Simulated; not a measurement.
# Al2C2Rh, PBE: a self-consistent calculation at fixed positions

Program: an electronic-structure code (development build), plane waves with its own PAW datasets. The cell is a known structure type with other elements put in, then strained and with its atoms displaced. It was generated, and needn't be a real material.

## Input

Lengths are in Å, energies in eV and positions fractional. Keys for the starting density, mixing and convergence are left out.

```yaml
crystal:
  lattice:
    - [3.193072, 0.024437, 0.14425]
    - [-1.575373, 2.714629, -0.081908]
    - [0.248476, -0.019459, 5.627487]
  atoms:
    - { symbol: Al, position: [0.340542, 0.656943, 0.379702] }
    - { symbol: Al, position: [0.670371, 0.31262, 0.619166] }
    - { symbol: C, position: [0.359653, 0.674083, 0.730961] }
    - { symbol: C, position: [0.6579, 0.335125, 0.268181] }
    - { symbol: Rh, position: [0.991217, 0.004769, 0.006449] }
kpoints:
  mp_grid: { grid: [6, 7, 3], shift: [0.5, 0.5, 0.0] }
magnetization:
  spin_polarized: false
scf:
  occupations: { method: fermi_dirac }
  lower_state_search: "off"
hamiltonian:
  pseudopotentials: { kind: paw }
  xc: pbe
basis:
  ecutwfc: 420
```

## Result

- Free energy: -7975.4256 eV per cell, -1595.0851 eV per atom (its zero depends on the PAW datasets)
- Energy extrapolated to zero smearing: -7975.3841 eV per cell
- Valence electrons: 31
- k-points at the start of the run: 63
- Spin: not polarised

Electrons near each atom are the smooth valence density's integral over a sphere (radii in Å: Al 1.40, C 1.06, Rh 1.40). The spheres may overlap, only waves up to 11 Å⁻¹ are summed, and the values aren't ionic charges.

| Atom | Electrons |
|---|---|
| Al 1 | 3.89 |
| Al 2 | 3.85 |
| C 3 | 4.10 |
| C 4 | 4.12 |
| Rh 5 | 16.28 |

Long-wave Fourier components of the smooth valence density, as its integral over the cell times exp(-iG·r), in electrons:

| h k l | d, Å | Re | Im |
|---|---|---|---|
| 0 0 1 | 5.610 | 11.1 | -0.60 |
| 0 0 2 | 2.805 | 5.76 | -0.87 |
| 1 0 0 | 2.768 | 6.84 | 0.71 |
| 1 -1 0 | 2.730 | 7.62 | 0.94 |
| 0 1 0 | 2.727 | 7.35 | -0.26 |
| 1 0 1 | 2.558 | 12.7 | -0.05 |
| 1 -1 1 | 2.537 | 6.18 | 0.42 |
| 0 1 -1 | 2.460 | 12.3 | -0.05 |
| 0 1 1 | 2.445 | 6.04 | -0.49 |
| 1 0 -1 | 2.413 | 6.25 | 0.98 |
| 1 -1 -1 | 2.381 | 11.9 | 1.01 |
| 1 0 2 | 2.047 | 7.62 | -0.22 |
| 1 -1 2 | 2.041 | 8.73 | -0.01 |
| 0 1 -2 | 1.963 | 6.65 | 0.32 |

This state isn't known to be the ground state.
